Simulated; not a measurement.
# La4Co4O6Se4, PBE +U: a self-consistent calculation at fixed positions

Program: an electronic-structure code (development build), plane waves with its own PAW datasets. The cell matches entry 4103720 of the Crystallography Open Database, at 1.013 times its volume per atom.

## Input

Lengths are in Å, energies in eV and positions fractional. Keys for the starting density, mixing and convergence are left out.

```yaml
crystal:
  lattice:
    - [0.0, 0.0, 18.46258362]
    - [4.07825229, 0.0, 0.0]
    - [0.0, 4.07825229, 0.0]
  atoms:
    - { symbol: La, position: [0.18344, 0.5, 0.5], spin: 0.0 }
    - { symbol: La, position: [0.68344, 0.0, 0.0], spin: 0.0 }
    - { symbol: La, position: [0.31656, 0.0, 0.0], spin: 0.0 }
    - { symbol: La, position: [0.81656, 0.5, 0.5], spin: 0.0 }
    - { symbol: Co, position: [0.0, 0.5, 0.0], spin: 3.0 }
    - { symbol: Co, position: [0.5, 0.0, 0.5], spin: 3.0 }
    - { symbol: Co, position: [0.0, 0.0, 0.5], spin: -3.0 }
    - { symbol: Co, position: [0.5, 0.5, 0.0], spin: -3.0 }
    - { symbol: O, position: [0.25, 0.5, 0.0], spin: 0.0 }
    - { symbol: O, position: [0.75, 0.0, 0.5], spin: 0.0 }
    - { symbol: O, position: [0.25, 0.0, 0.5], spin: 0.0 }
    - { symbol: O, position: [0.75, 0.5, 0.0], spin: 0.0 }
    - { symbol: O, position: [0.0, 0.5, 0.5], spin: 0.0 }
    - { symbol: O, position: [0.5, 0.0, 0.0], spin: 0.0 }
    - { symbol: Se, position: [0.09516, 0.0, 0.0], spin: 0.0 }
    - { symbol: Se, position: [0.59516, 0.5, 0.5], spin: 0.0 }
    - { symbol: Se, position: [0.40484, 0.5, 0.5], spin: 0.0 }
    - { symbol: Se, position: [0.90484, 0.0, 0.0], spin: 0.0 }
kpoints:
  mp_grid: { grid: [1, 5, 5], shift: [0.5, 0.5, 0.5] }
magnetization:
  spin_polarized: true
scf:
  occupations: { method: fermi_dirac }
hamiltonian:
  pseudopotentials: { kind: paw }
  xc: pbe
  hubbard: { projectors: atomic, sites: [{ species: Co, l: d, u_eff: 6.11 }] }
basis:
  ecutwfc: 420
```

## Result

- Free energy: -70797.3214 eV per cell, -3933.1845 eV per atom (its zero depends on the PAW datasets)
- Energy extrapolated to zero smearing: -70797.3214 eV per cell
- Valence electrons: 212
- k-points at the start of the run: 9
- Spin: collinear

Electrons near each atom are the smooth valence density's integral over a sphere (radii in Å: La 1.40, Co 1.39, O 0.95, Se 1.40). The spheres may overlap, only waves up to 11 Å⁻¹ are summed, and the values aren't ionic charges. The spin moments are the program's own, from other spheres that don't overlap.

| Atom | Electrons | Spin moment, μB |
|---|---|---|
| La 1 | 8.26 | 0.00 |
| La 2 | 8.26 | 0.00 |
| La 3 | 8.26 | 0.00 |
| La 4 | 8.26 | 0.00 |
| Co 5 | 16.26 | 2.50 |
| Co 6 | 16.26 | 2.50 |
| Co 7 | 16.26 | -2.50 |
| Co 8 | 16.26 | -2.50 |
| O 9 | 5.71 | 0.00 |
| O 10 | 5.71 | 0.00 |
| O 11 | 5.71 | 0.00 |
| O 12 | 5.71 | 0.00 |
| O 13 | 5.70 | 0.00 |
| O 14 | 5.70 | 0.00 |
| Se 15 | 15.16 | 0.00 |
| Se 16 | 15.16 | 0.00 |
| Se 17 | 15.16 | 0.00 |
| Se 18 | 15.16 | 0.00 |

Long-wave Fourier components of the smooth valence density, as its integral over the cell times exp(-iG·r), in electrons:

| h k l | d, Å | Re | Im |
|---|---|---|---|
| 2 0 0 | 9.231 | 49.9 | 0.00 |
| 4 0 0 | 4.616 | 48.8 | 0.00 |
| 1 0 1 | 3.982 | 22.3 | 0.00 |
| 1 0 -1 | 3.982 | 22.3 | 0.00 |
| 1 1 0 | 3.982 | 22.3 | 0.00 |
| 1 -1 0 | 3.982 | 22.3 | 0.00 |
| 3 0 1 | 3.400 | -1.48 | 0.00 |
| 3 0 -1 | 3.400 | -1.48 | 0.00 |
| 3 1 0 | 3.400 | -1.48 | 0.00 |
| 3 -1 0 | 3.400 | -1.48 | 0.00 |
| 6 0 0 | 3.077 | 14.5 | 0.00 |
| 0 1 1 | 2.884 | -0.06 | 0.00 |
| 0 1 -1 | 2.884 | -0.06 | 0.00 |
| 2 1 1 | 2.753 | -16.0 | 0.00 |

This state isn't known to be the ground state.
